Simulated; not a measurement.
# La2O2F2, a composed functional: a self-consistent calculation at fixed positions

Program: an electronic-structure code (development build), plane waves with its own PAW datasets. The cell matches entry 9009071 of the Crystallography Open Database, at 1.011 times its volume per atom.

## Input

Lengths are in Å, energies in eV and positions fractional. Keys for the starting density, mixing and convergence are left out.

```yaml
crystal:
  lattice:
    - [2.03304357, 1.17377527, 6.76242185]
    - [-2.03304357, 1.17377527, 6.76242185]
    - [0.0, -2.34756058, 6.76242185]
  atoms:
    - { symbol: La, position: [0.242, 0.242, 0.242] }
    - { symbol: La, position: [0.758, 0.758, 0.758] }
    - { symbol: O, position: [0.37, 0.37, 0.37] }
    - { symbol: O, position: [0.63, 0.63, 0.63] }
    - { symbol: F, position: [0.122, 0.122, 0.122] }
    - { symbol: F, position: [0.878, 0.878, 0.878] }
kpoints:
  mp_grid: { grid: [5, 5, 5], shift: [0.5, 0.5, 0.5] }
magnetization:
  spin_polarized: false
scf:
  occupations: { method: fermi_dirac, width: 0.0783 }
  lower_state_search: "off"
hamiltonian:
  pseudopotentials: { kind: paw }
  xc: { exchange: r2scan, correlation: pbe }
basis:
  ecutwfc: 500
```

## Result

- Free energy: -15295.5016 eV per cell, -2549.2503 eV per atom (its zero depends on the PAW datasets)
- Energy extrapolated to zero smearing: -15295.5016 eV per cell
- Valence electrons: 48
- k-points at the start of the run: 19
- Spin: not polarised

Electrons near each atom are the smooth valence density's integral over a sphere (radii in Å: La 1.40, O 0.95, F 0.96). The spheres may overlap, only waves up to 11 Å⁻¹ are summed, and the values aren't ionic charges.

| Atom | Electrons |
|---|---|
| La 1 | 8.15 |
| La 2 | 8.15 |
| O 3 | 5.61 |
| O 4 | 5.61 |
| F 5 | 6.82 |
| F 6 | 6.82 |

Long-wave Fourier components of the smooth valence density, as its integral over the cell times exp(-iG·r), in electrons:

| h k l | d, Å | Re | Im |
|---|---|---|---|
| 1 1 1 | 6.762 | -2.27 | 0.00 |
| 1 0 0 | 3.470 | 2.11 | 0.00 |
| 0 0 1 | 3.470 | 2.11 | 0.00 |
| 0 1 0 | 3.470 | 2.11 | 0.00 |
| 2 2 2 | 3.381 | -8.80 | 0.00 |
| 1 0 1 | 3.327 | -9.58 | 0.00 |
| 0 1 1 | 3.327 | -9.58 | 0.00 |
| 1 1 0 | 3.327 | -9.58 | 0.00 |
| 2 1 1 | 2.893 | -12.4 | 0.00 |
| 1 1 2 | 2.893 | -12.4 | 0.00 |
| 1 2 1 | 2.893 | -12.4 | 0.00 |
| 2 1 2 | 2.659 | -1.12 | 0.00 |
| 1 2 2 | 2.659 | -1.12 | 0.00 |
| 2 2 1 | 2.659 | -1.12 | 0.00 |

This state isn't known to be the ground state.
